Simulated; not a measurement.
# FeO3Sr, r2SCAN +U: a self-consistent calculation at fixed positions

Program: an electronic-structure code (development build), plane waves with its own PAW datasets. The cell is a known structure type with other elements put in, at an estimated volume. It was generated, and needn't be a real material.

## Input

Lengths are in Å, energies in eV and positions fractional. Keys for the starting density, mixing and convergence are left out.

```yaml
crystal:
  lattice:
    - [3.9274727, 0.0, 0.0]
    - [0.0, 3.9274727, 0.0]
    - [0.0, 0.0, 3.9274727]
  atoms:
    - { symbol: Fe, position: [0.0, 0.0, 0.0], spin: 4.0 }
    - { symbol: O, position: [0.5, 0.0, 0.0] }
    - { symbol: O, position: [0.0, 0.5, 0.0] }
    - { symbol: O, position: [0.0, 0.0, 0.5] }
    - { symbol: Sr, position: [0.5, 0.5, 0.5] }
kpoints:
  mp_grid: { grid: [5, 5, 5], shift: [0.5, 0.5, 0.5] }
magnetization:
  spin_polarized: true
scf:
  occupations: { method: fermi_dirac, width: 0.056 }
hamiltonian:
  pseudopotentials: { kind: paw }
  xc: r2scan
  hubbard:
    projectors: all-electron-ortho-atomic
    sites: [{ species: Fe, l: d, u_eff: 2.92 }]
basis:
  ecutwfc: 500
```

## Result

- Free energy: -9748.6548 eV per cell, -1949.7310 eV per atom (its zero depends on the PAW datasets)
- Energy extrapolated to zero smearing: -9748.6497 eV per cell
- Valence electrons: 44
- k-points at the start of the run: 10
- Spin: collinear
- Total spin moment of the cell: about 4.2 μB

Electrons near each atom are the smooth valence density's integral over a sphere (radii in Å: Fe 1.40, O 0.95, Sr 1.40). The spheres may overlap, only waves up to 11 Å⁻¹ are summed, and the values aren't ionic charges. The spin moments are the program's own, from other spheres that don't overlap.

| Atom | Electrons | Spin moment, μB |
|---|---|---|
| Fe 1 | 16.11 | 3.64 |
| O 2 | 5.68 | 0.08 |
| O 3 | 5.68 | 0.08 |
| O 4 | 5.68 | 0.08 |
| Sr 5 | 8.02 | 0.00 |

Eigenvalues of the Hubbard occupation matrices (spin up; spin down):

- Fe 1 3d: 0.90 0.90 1.00 1.00 1.00; 0.15 0.15 0.15 0.27 0.27

Long-wave Fourier components of the smooth valence density, as its integral over the cell times exp(-iG·r), in electrons:

| h k l | d, Å | Re | Im |
|---|---|---|---|
| 0 0 1 | 3.928 | 11.6 | 0.00 |
| 0 1 0 | 3.928 | 11.6 | 0.00 |
| 1 0 0 | 3.928 | 11.6 | 0.00 |
| 0 1 1 | 2.777 | 10.5 | 0.00 |
| 0 1 -1 | 2.777 | 10.5 | 0.00 |
| 1 0 1 | 2.777 | 10.5 | 0.00 |
| 1 0 -1 | 2.777 | 10.5 | 0.00 |
| 1 1 0 | 2.777 | 10.5 | 0.00 |
| 1 -1 0 | 2.777 | 10.5 | 0.00 |
| 1 1 1 | 2.268 | -4.44 | 0.00 |
| 1 1 -1 | 2.268 | -4.44 | 0.00 |
| 1 -1 1 | 2.268 | -4.44 | 0.00 |
| 1 -1 -1 | 2.268 | -4.44 | 0.00 |
| 0 0 2 | 1.964 | 19.2 | 0.00 |

This state isn't known to be the ground state.
